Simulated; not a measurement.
# Ni3Lu, PBE: a self-consistent calculation at fixed positions

Program: an electronic-structure code (development build), plane waves with its own PAW datasets. The cell is a known structure type with other elements put in, at an estimated volume. It was generated, and needn't be a real material.

## Input

Lengths are in Å, energies in eV and positions fractional. Keys for the starting density, mixing and convergence are left out.

```yaml
crystal:
  lattice:
    - [3.812701, 0.0, 0.0]
    - [0.0, 3.812701, 0.0]
    - [0.0, 0.0, 3.812701]
  atoms:
    - { symbol: Ni, position: [0.0, 0.5, 0.5] }
    - { symbol: Ni, position: [0.5, 0.0, 0.5] }
    - { symbol: Ni, position: [0.5, 0.5, 0.0] }
    - { symbol: Lu, position: [0.0, 0.0, 0.0] }
kpoints:
  mp_grid: { grid: [5, 5, 5], shift: [0.5, 0.5, 0.5] }
magnetization:
  spin_polarized: false
scf:
  occupations: { method: fermi_dirac, width: 0.0217 }
  lower_state_search: "off"
hamiltonian:
  pseudopotentials: { kind: paw }
  xc: pbe
basis:
  ecutwfc: 420
```

## Result

- Free energy: -32252.7126 eV per cell, -8063.1782 eV per atom (its zero depends on the PAW datasets)
- Energy extrapolated to zero smearing: -32252.7033 eV per cell
- Valence electrons: 79
- k-points at the start of the run: 10
- Spin: not polarised

Electrons near each atom are the smooth valence density's integral over a sphere (radii in Å: Ni 1.38, Lu 1.40). The spheres may overlap, only waves up to 11 Å⁻¹ are summed, and the values aren't ionic charges.

| Atom | Electrons |
|---|---|
| Ni 1 | 17.76 |
| Ni 2 | 17.76 |
| Ni 3 | 17.76 |
| Lu 4 | 23.38 |

Long-wave Fourier components of the smooth valence density, as its integral over the cell times exp(-iG·r), in electrons:

| h k l | d, Å | Re | Im |
|---|---|---|---|
| 0 0 1 | 3.813 | 4.42 | 0.00 |
| 0 1 0 | 3.813 | 4.42 | 0.00 |
| 1 0 0 | 3.813 | 4.42 | 0.00 |
| 0 1 1 | 2.696 | 3.23 | 0.00 |
| 0 1 -1 | 2.696 | 3.23 | 0.00 |
| 1 0 1 | 2.696 | 3.23 | 0.00 |
| 1 0 -1 | 2.696 | 3.23 | 0.00 |
| 1 1 0 | 2.696 | 3.23 | 0.00 |
| 1 -1 0 | 2.696 | 3.23 | 0.00 |
| 1 1 1 | 2.201 | 47.5 | 0.00 |
| 1 1 -1 | 2.201 | 47.5 | 0.00 |
| 1 -1 1 | 2.201 | 47.5 | 0.00 |
| 1 -1 -1 | 2.201 | 47.5 | 0.00 |
| 0 0 2 | 1.906 | 42.0 | 0.00 |

This state isn't known to be the ground state.
